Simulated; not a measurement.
# Ta2Se4Pb, a composed functional: a self-consistent calculation at fixed positions

Program: an electronic-structure code (development build), plane waves with its own PAW datasets. The cell is a crystal's, with a point defect. It was generated, and needn't be a real material.

## Input

Lengths are in Å, energies in eV and positions fractional. Keys for the starting density, mixing and convergence are left out.

```yaml
crystal:
  lattice:
    - [5.114667, 2.966946, 0.008218]
    - [-1.698627, 2.956099, 0.019047]
    - [3.39193, 0.056706, 9.33564]
  atoms:
    - { symbol: Ta, position: [0.457102, 0.241038, 0.504073] }
    - { symbol: Ta, position: [0.931748, 0.713048, 0.48524] }
    - { symbol: Se, position: [0.31463, 0.605668, 0.304943] }
    - { symbol: Se, position: [0.834428, 0.204935, 0.320587] }
    - { symbol: Se, position: [0.113149, 0.801716, 0.721062] }
    - { symbol: Se, position: [0.655764, 0.354438, 0.692575] }
    - { symbol: Pb, position: [0.992096, 0.973442, 0.018698] }
kpoints:
  mp_grid: { grid: [3, 5, 2], shift: [0.0, 0.0, 0.5] }
magnetization:
  spin_polarized: false
scf:
  occupations: { method: gaussian, width: 0.2192 }
  lower_state_search: "off"
hamiltonian:
  pseudopotentials: { kind: paw }
  xc: { exchange: pbe, correlation: pbe }
basis:
  ecutwfc: 420
```

## Result

- Free energy: -53649.3833 eV per cell, -7664.1976 eV per atom (its zero depends on the PAW datasets)
- Energy extrapolated to zero smearing: -53649.3184 eV per cell
- Valence electrons: 104
- k-points at the start of the run: 15
- Spin: not polarised

Electrons near each atom are the smooth valence density's integral over a sphere (radii in Å: Ta 1.40, Se 1.40, Pb 1.40). The spheres may overlap, only waves up to 11 Å⁻¹ are summed, and the values aren't ionic charges.

| Atom | Electrons |
|---|---|
| Ta 1 | 11.08 |
| Ta 2 | 11.28 |
| Se 3 | 15.10 |
| Se 4 | 15.43 |
| Se 5 | 14.94 |
| Se 6 | 15.09 |
| Pb 7 | 11.90 |

Long-wave Fourier components of the smooth valence density, as its integral over the cell times exp(-iG·r), in electrons:

| h k l | d, Å | Re | Im |
|---|---|---|---|
| 0 0 1 | 9.341 | -31.0 | -1.14 |
| 1 0 1 | 5.642 | 8.94 | -4.82 |
| 1 0 0 | 5.633 | 15.1 | 3.84 |
| 0 0 2 | 4.670 | -12.6 | 4.17 |
| 1 0 2 | 4.294 | 7.44 | 6.63 |
| 1 0 -1 | 4.282 | 12.5 | -3.63 |
| 0 1 0 | 3.360 | -2.61 | -0.98 |
| 0 1 -1 | 3.347 | 17.3 | 3.18 |
| 1 0 3 | 3.162 | 10.7 | -5.97 |
| 1 0 -2 | 3.155 | 1.64 | 0.76 |
| 0 0 3 | 3.114 | 30.1 | -10.5 |
| 0 1 1 | 3.005 | 7.43 | 6.58 |
| 0 1 -2 | 2.977 | 11.6 | 1.20 |
| 1 1 0 | 2.959 | 41.1 | 20.0 |

This state isn't known to be the ground state.
